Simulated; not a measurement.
# Y4Te10, a composed functional: a self-consistent calculation at fixed positions

Program: an electronic-structure code (development build), plane waves with its own PAW datasets. The cell is a known structure type with other elements put in, at an estimated volume. It was generated, and needn't be a real material.

## Input

Lengths are in Å, energies in eV and positions fractional. Keys for the starting density, mixing and convergence are left out.

```yaml
crystal:
  lattice:
    - [5.824104, 0.0, 0.0]
    - [0.0, 5.824104, 0.0]
    - [0.0, 0.0, 11.375857]
  atoms:
    - { symbol: "Y", position: [0.25, 0.25, 0.3509] }
    - { symbol: "Y", position: [0.25, 0.25, 0.8509] }
    - { symbol: "Y", position: [0.75, 0.75, 0.6491] }
    - { symbol: "Y", position: [0.75, 0.75, 0.1491] }
    - { symbol: Te, position: [0.25, 0.50693, 0.10307] }
    - { symbol: Te, position: [0.99307, 0.25, 0.60307] }
    - { symbol: Te, position: [0.25, 0.99307, 0.10307] }
    - { symbol: Te, position: [0.50693, 0.25, 0.60307] }
    - { symbol: Te, position: [0.75, 0.49307, 0.89693] }
    - { symbol: Te, position: [0.49307, 0.75, 0.39693] }
    - { symbol: Te, position: [0.75, 0.00693, 0.89693] }
    - { symbol: Te, position: [0.00693, 0.75, 0.39693] }
    - { symbol: Te, position: [0.75, 0.25, 0.25] }
    - { symbol: Te, position: [0.25, 0.75, 0.75] }
kpoints:
  mp_grid: { grid: [3, 3, 2], shift: [0.5, 0.5, 0.5] }
magnetization:
  spin_polarized: false
scf:
  occupations: { method: gaussian, width: 0.2177 }
  lower_state_search: "off"
hamiltonian:
  pseudopotentials: { kind: paw }
  xc: { exchange: { b88: 0.19, rpbe: 0.81 }, correlation: pbe }
basis:
  ecutwfc: 420
```

## Result

- Free energy: -85351.4867 eV per cell, -6096.5348 eV per atom (its zero depends on the PAW datasets)
- Energy extrapolated to zero smearing: -85351.4338 eV per cell
- Valence electrons: 204
- k-points at the start of the run: 3
- Spin: not polarised

Electrons near each atom are the smooth valence density's integral over a sphere (radii in Å: Y 1.40, Te 1.40). The spheres may overlap, only waves up to 11 Å⁻¹ are summed, and the values aren't ionic charges.

| Atom | Electrons |
|---|---|
| Y 1 | 8.82 |
| Y 2 | 8.82 |
| Y 3 | 8.82 |
| Y 4 | 8.82 |
| Te 5 | 14.18 |
| Te 6 | 14.18 |
| Te 7 | 14.18 |
| Te 8 | 14.18 |
| Te 9 | 14.18 |
| Te 10 | 14.18 |
| Te 11 | 14.18 |
| Te 12 | 14.18 |
| Te 13 | 14.17 |
| Te 14 | 14.17 |

Long-wave Fourier components of the smooth valence density, as its integral over the cell times exp(-iG·r), in electrons:

| h k l | d, Å | Re | Im |
|---|---|---|---|
| 0 0 2 | 5.688 | -7.94 | 0.00 |
| 0 1 1 | 5.184 | 6.62 | 0.00 |
| 0 1 -1 | 5.184 | -6.62 | 0.00 |
| 1 0 1 | 5.184 | -6.62 | 0.00 |
| 1 0 -1 | 5.184 | 6.62 | 0.00 |
| 1 1 0 | 4.118 | -0.29 | 0.00 |
| 1 -1 0 | 4.118 | 0.29 | 0.00 |
| 0 1 2 | 4.069 | -16.5 | 0.00 |
| 0 1 -2 | 4.069 | 16.5 | 0.00 |
| 1 0 2 | 4.069 | -16.5 | 0.00 |
| 1 0 -2 | 4.069 | 16.5 | 0.00 |
| 1 1 2 | 3.336 | -12.6 | 0.00 |
| 1 1 -2 | 3.336 | -12.6 | 0.00 |
| 1 -1 2 | 3.336 | 12.6 | 0.00 |

This state isn't known to be the ground state.
